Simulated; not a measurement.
# WCl6, PBE: a self-consistent calculation at fixed positions

Program: an electronic-structure code (development build), plane waves with its own PAW datasets. The cell is strained, with displaced atoms. It was generated, and needn't be a real material.

## Input

Lengths are in Å, energies in eV and positions fractional. Keys for the starting density, mixing and convergence are left out.

```yaml
crystal:
  lattice:
    - [3.042412, 5.136097, 0.088591]
    - [-2.956224, 5.086337, -0.031457]
    - [-2.875317, 1.708981, 5.338437]
  atoms:
    - { symbol: W, position: [0.968101, 0.034216, 0.981605] }
    - { symbol: Cl, position: [0.356344, 0.831554, 0.261385] }
    - { symbol: Cl, position: [0.773164, 0.167328, 0.205443] }
    - { symbol: Cl, position: [0.096388, 0.525051, 0.266812] }
    - { symbol: Cl, position: [0.617324, 0.136399, 0.782681] }
    - { symbol: Cl, position: [0.193264, 0.864557, 0.745169] }
    - { symbol: Cl, position: [0.905252, 0.454799, 0.747256] }
kpoints:
  mp_grid: { grid: [4, 4, 4], shift: [0.5, 0.0, 0.0] }
magnetization:
  spin_polarized: false
scf:
  occupations: { method: fermi_dirac }
  lower_state_search: "off"
hamiltonian:
  pseudopotentials: { kind: paw }
  xc: pbe
basis:
  ecutwfc: 420
```

## Result

- Free energy: -16865.3094 eV per cell, -2409.3299 eV per atom (its zero depends on the PAW datasets)
- Energy extrapolated to zero smearing: -16865.3088 eV per cell
- Valence electrons: 56
- k-points at the start of the run: 32
- Spin: not polarised

Electrons near each atom are the smooth valence density's integral over a sphere (radii in Å: W 1.40, Cl 1.28). The spheres may overlap, only waves up to 11 Å⁻¹ are summed, and the values aren't ionic charges.

| Atom | Electrons |
|---|---|
| W 1 | 13.46 |
| Cl 2 | 6.27 |
| Cl 3 | 6.54 |
| Cl 4 | 6.26 |
| Cl 5 | 6.39 |
| Cl 6 | 6.31 |
| Cl 7 | 6.46 |

Long-wave Fourier components of the smooth valence density, as its integral over the cell times exp(-iG·r), in electrons:

| h k l | d, Å | Re | Im |
|---|---|---|---|
| 0 0 1 | 5.385 | 12.4 | 1.24 |
| 1 0 0 | 5.016 | 14.7 | 1.54 |
| 1 1 0 | 4.858 | 15.3 | -0.15 |
| 0 1 1 | 4.853 | 14.7 | -1.62 |
| 0 1 0 | 4.391 | 11.4 | -2.64 |
| 1 1 1 | 4.340 | 12.5 | 1.59 |
| 1 0 -1 | 4.299 | 12.3 | 3.04 |
| 1 0 1 | 3.256 | 4.01 | 5.04 |
| 1 1 -1 | 3.152 | 7.58 | 0.89 |
| 0 1 2 | 3.131 | 5.55 | -0.80 |
| 1 -1 -1 | 2.997 | -2.52 | 1.77 |
| 2 1 0 | 2.983 | -0.47 | -0.30 |
| 1 2 1 | 2.941 | -4.18 | -1.87 |
| 0 1 -1 | 2.771 | 5.70 | -4.86 |

This state isn't known to be the ground state.
